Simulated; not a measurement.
# Cl, PBE: a self-consistent calculation at fixed positions

Program: an electronic-structure code (development build), plane waves with its own PAW datasets. The system is an isolated atom, molecule or cluster in a periodic box.

## Input

Lengths are in Å, energies in eV and positions fractional. Keys for the starting density, mixing and convergence are left out.

```yaml
crystal:
  lattice:
    - [6.486139, 0.0, 0.0]
    - [0.0, 7.769592, 0.0]
    - [0.0, 0.0, 9.465045]
  atoms:
    - { symbol: Cl, position: [0.597241, 0.694031, 0.707608] }
kpoints:
  mp_grid: { grid: [1, 1, 1], shift: [0.0, 0.0, 0.0] }
magnetization:
  spin_polarized: false
scf:
  occupations: { method: fermi_dirac }
  lower_state_search: "off"
hamiltonian:
  pseudopotentials: { kind: paw }
  xc: pbe
basis:
  ecutwfc: 420
```

## Result

- Free energy: -1077.9509 eV per cell, -1077.9509 eV per atom (its zero depends on the PAW datasets)
- Energy extrapolated to zero smearing: -1077.8157 eV per cell
- Valence electrons: 7
- k-points at the start of the run: 1
- Spin: not polarised

Electrons near each atom are the smooth valence density's integral over a sphere (radii in Å: Cl 1.28). The spheres may overlap, only waves up to 11 Å⁻¹ are summed, and the values aren't ionic charges.

| Atom | Electrons |
|---|---|
| Cl 1 | 5.82 |

Long-wave Fourier components of the smooth valence density, as its integral over the cell times exp(-iG·r), in electrons:

| h k l | d, Å | Re | Im |
|---|---|---|---|
| 0 0 1 | 9.465 | -1.71 | 6.26 |
| 0 1 0 | 7.770 | -2.15 | 5.87 |
| 1 0 0 | 6.486 | -4.89 | 3.42 |
| 0 1 1 | 6.005 | -4.73 | -3.36 |
| 0 1 -1 | 6.005 | 5.79 | 0.49 |
| 1 0 1 | 5.350 | -1.87 | -5.21 |
| 1 0 -1 | 5.350 | 4.26 | 3.54 |
| 1 1 0 | 4.979 | -1.37 | -5.17 |
| 1 -1 0 | 4.979 | 4.39 | 3.05 |
| 0 0 2 | 4.732 | -4.47 | -2.64 |
| 1 1 1 | 4.407 | 4.97 | 0.04 |
| 1 1 -1 | 4.407 | -4.30 | 2.49 |
| 1 -1 1 | 4.407 | -3.81 | 3.19 |
| 1 -1 -1 | 4.407 | 1.67 | -4.68 |

This state isn't known to be the ground state.
